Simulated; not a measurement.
# Se2Lu2F2, r2SCAN: a self-consistent calculation at fixed positions

Program: an electronic-structure code (development build), plane waves with its own PAW datasets. The cell is a known structure type with other elements put in, then strained and with its atoms displaced. It was generated, and needn't be a real material.

## Input

Lengths are in Å, energies in eV and positions fractional. Keys for the starting density, mixing and convergence are left out.

```yaml
crystal:
  lattice:
    - [4.005972, 0.15327, -0.010701]
    - [-1.87025, 3.329753, -0.053422]
    - [-1.980843, 0.918652, 8.791123]
  atoms:
    - { symbol: Se, position: [0.382832, 0.576492, 0.179503] }
    - { symbol: Se, position: [0.577022, 0.373466, 0.825808] }
    - { symbol: Lu, position: [0.532808, 0.508275, 0.506204] }
    - { symbol: F, position: [0.172978, 0.835554, 0.507386] }
    - { symbol: F, position: [0.812239, 0.131539, 0.488587] }
    - { symbol: Lu, position: [0.04462, 0.046366, 0.994295] }
kpoints:
  mp_grid: { grid: [5, 5, 2], shift: [0.0, 0.0, 0.5] }
magnetization:
  spin_polarized: false
scf:
  occupations: { method: fermi_dirac }
  lower_state_search: "off"
hamiltonian:
  pseudopotentials: { kind: paw }
  xc: r2scan
basis:
  ecutwfc: 500
```

## Result

- Free energy: -42075.2927 eV per cell, -7012.5488 eV per atom (its zero depends on the PAW datasets)
- Energy extrapolated to zero smearing: -42075.2927 eV per cell
- Valence electrons: 96
- k-points at the start of the run: 25
- Spin: not polarised

Electrons near each atom are the smooth valence density's integral over a sphere (radii in Å: Se 1.40, Lu 1.40, F 0.96). The spheres may overlap, only waves up to 11 Å⁻¹ are summed, and the values aren't ionic charges.

| Atom | Electrons |
|---|---|
| Se 1 | 15.23 |
| Se 2 | 15.28 |
| Lu 3 | 22.82 |
| F 4 | 6.79 |
| F 5 | 6.81 |
| Lu 6 | 22.93 |

Long-wave Fourier components of the smooth valence density, as its integral over the cell times exp(-iG·r), in electrons:

| h k l | d, Å | Re | Im |
|---|---|---|---|
| 0 0 1 | 8.802 | -0.04 | 1.32 |
| 0 0 2 | 4.401 | 36.9 | 0.72 |
| 1 0 0 | 3.526 | -14.9 | -3.63 |
| 1 0 -1 | 3.461 | 33.7 | -8.49 |
| 0 1 0 | 3.384 | -12.5 | -6.58 |
| 1 -1 -1 | 3.303 | -11.5 | 1.52 |
| 0 1 1 | 3.264 | 31.9 | -6.49 |
| 1 -1 0 | 3.244 | 37.4 | -2.48 |
| 1 0 1 | 3.112 | 10.3 | -11.0 |
| 0 1 -1 | 3.062 | 8.21 | -9.83 |
| 1 0 -2 | 2.984 | 25.5 | -0.29 |
| 1 -1 -2 | 2.961 | 9.46 | -2.04 |
| 0 0 3 | 2.934 | -31.9 | 4.46 |
| 1 -1 1 | 2.837 | 26.8 | 2.74 |

This state isn't known to be the ground state.
